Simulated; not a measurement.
# O2C3SnH8, r2SCAN: a self-consistent calculation at fixed positions

Program: an electronic-structure code (development build), plane waves with its own PAW datasets. The system is an isolated atom, molecule or cluster in a periodic box.

## Input

Lengths are in Å, energies in eV and positions fractional. Keys for the starting density, mixing and convergence are left out.

```yaml
crystal:
  lattice:
    - [15.049647, 0.0, 0.0]
    - [0.0, 15.857265, 0.0]
    - [0.0, 0.0, 14.358862]
  atoms:
    - { symbol: O, position: [0.345115072, 0.377397121, 0.549052536] }
    - { symbol: C, position: [0.413603057, 0.425705161, 0.581969255] }
    - { symbol: C, position: [0.442077245, 0.485147718, 0.500261744] }
    - { symbol: Sn, position: [0.54810471, 0.567180079, 0.549787956] }
    - { symbol: O, position: [0.654884928, 0.525960229, 0.592977503] }
    - { symbol: C, position: [0.479478544, 0.428184877, 0.423015984] }
    - { symbol: H, position: [0.373925135, 0.32753819, 0.52324332] }
    - { symbol: H, position: [0.392876549, 0.47099642, 0.638281934] }
    - { symbol: H, position: [0.467009598, 0.387383212, 0.601783093] }
    - { symbol: H, position: [0.390120161, 0.525462665, 0.477921963] }
    - { symbol: H, position: [0.533403762, 0.67246181, 0.54687548] }
    - { symbol: H, position: [0.53206744, 0.3931533, 0.443854512] }
    - { symbol: H, position: [0.496687644, 0.473083062, 0.361718066] }
    - { symbol: H, position: [0.421325428, 0.386346154, 0.400382425] }
kpoints:
  mp_grid: { grid: [1, 1, 1], shift: [0.0, 0.0, 0.0] }
magnetization:
  spin_polarized: false
scf:
  occupations: { method: fixed }
  lower_state_search: "off"
hamiltonian:
  pseudopotentials: { kind: paw }
  xc: r2scan
basis:
  ecutwfc: 500
```

## Result

- Free energy: -8054.2900 eV per cell, -575.3064 eV per atom (its zero depends on the PAW datasets)
- Valence electrons: 46
- k-points at the start of the run: 1
- Spin: not polarised

Electrons near each atom are the smooth valence density's integral over a sphere (radii in Å: O 0.95, C 1.06, Sn 1.40, H 0.66). The spheres may overlap, only waves up to 11 Å⁻¹ are summed, and the values aren't ionic charges.

| Atom | Electrons |
|---|---|
| O 1 | 6.04 |
| C 2 | 4.91 |
| C 3 | 4.45 |
| Sn 4 | 12.69 |
| O 5 | 5.58 |
| C 6 | 4.59 |
| H 7 | 1.04 |
| H 8 | 0.85 |
| H 9 | 0.95 |
| H 10 | 0.92 |
| H 11 | 0.67 |
| H 12 | 0.98 |
| H 13 | 0.80 |
| H 14 | 0.82 |

Long-wave Fourier components of the smooth valence density, as its integral over the cell times exp(-iG·r), in electrons:

| h k l | d, Å | Re | Im |
|---|---|---|---|
| 0 1 0 | 15.857 | -39.7 | -3.52 |
| 1 0 0 | 15.050 | -37.2 | -1.82 |
| 0 0 1 | 14.359 | -40.9 | 9.50 |
| 1 1 0 | 10.916 | 24.1 | 1.94 |
| 1 -1 0 | 10.916 | 40.4 | -1.50 |
| 0 1 1 | 10.644 | 34.0 | -5.32 |
| 0 1 -1 | 10.644 | 36.3 | 11.2 |
| 1 0 1 | 10.389 | 31.6 | -4.41 |
| 1 0 -1 | 10.389 | 34.7 | 8.40 |
| 1 1 1 | 8.690 | -17.9 | 1.31 |
| 1 1 -1 | 8.690 | -24.7 | -4.77 |
| 1 -1 1 | 8.690 | -35.7 | 8.73 |
| 1 -1 -1 | 8.690 | -36.4 | -7.31 |
| 0 2 0 | 7.929 | 24.5 | 4.25 |

This state isn't known to be the ground state.
